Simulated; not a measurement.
# AlLi2Si2, PBE with spin-orbit coupling: a self-consistent calculation at fixed positions

Program: an electronic-structure code (development build), plane waves with its own PAW datasets. The cell is a crystal's, with a point defect. It was generated, and needn't be a real material.

## Input

Lengths are in Å, energies in eV and positions fractional. Keys for the starting density, mixing and convergence are left out.

```yaml
crystal:
  lattice:
    - [-2.94835, 5.92075, 2.996585]
    - [2.946775, 0.019624, 2.955763]
    - [2.945729, 2.948729, 0.020671]
  atoms:
    - { symbol: Al, position: [0.49045, 0.505153, 0.006168] }
    - { symbol: Li, position: [0.250429, 0.75834, 0.495014] }
    - { symbol: Li, position: [0.746186, 0.25299, 0.515103] }
    - { symbol: Si, position: [0.118653, 0.382733, 0.260969] }
    - { symbol: Si, position: [0.625605, 0.867228, 0.265992] }
kpoints:
  mp_grid: { grid: [3, 5, 5], shift: [0.5, 0.5, 0.5] }
magnetization:
  noncollinear: true
  spin_orbit: true
scf:
  occupations: { method: fermi_dirac, width: 0.0167 }
hamiltonian:
  pseudopotentials: { kind: paw_fr }
  xc: pbe
basis:
  ecutwfc: 420
```

## Result

- Free energy: -2217.0281 eV per cell, -443.4056 eV per atom (its zero depends on the PAW datasets)
- Energy extrapolated to zero smearing: -2217.0267 eV per cell
- Valence electrons: 17
- k-points at the start of the run: 38
- Spin: spinor wavefunctions, with every site's spin moment under 0.01 μB

Electrons near each atom are the smooth valence density's integral over a sphere (radii in Å: Al 1.40, Li 1.40, Si 1.40). The spheres may overlap, only waves up to 11 Å⁻¹ are summed, and the values aren't ionic charges.

| Atom | Electrons |
|---|---|
| Al 1 | 2.11 |
| Li 2 | 2.88 |
| Li 3 | 2.85 |
| Si 4 | 2.94 |
| Si 5 | 3.27 |

Long-wave Fourier components of the smooth valence density, as its integral over the cell times exp(-iG·r), in electrons:

| h k l | d, Å | Re | Im |
|---|---|---|---|
| 1 0 0 | 6.847 | -2.18 | -0.01 |
| 0 1 1 | 3.559 | -0.54 | 0.04 |
| 0 1 0 | 3.550 | -0.86 | 0.20 |
| 1 0 1 | 3.543 | -0.93 | -0.04 |
| 2 0 0 | 3.423 | -3.03 | -2.83 |
| 1 1 1 | 3.422 | -2.95 | 3.13 |
| 1 -1 0 | 3.392 | -3.18 | 2.76 |
| 0 0 1 | 3.390 | -3.39 | -2.76 |
| 1 1 0 | 2.955 | 2.13 | -0.15 |
| 2 0 1 | 2.949 | 2.12 | 0.09 |
| 1 -1 -1 | 2.947 | 2.12 | 0.13 |
| 2 1 1 | 2.727 | -0.35 | -0.12 |
| 1 0 -1 | 2.702 | 0.05 | -0.11 |
| 2 -1 0 | 2.701 | -0.28 | -0.05 |

This state isn't known to be the ground state.
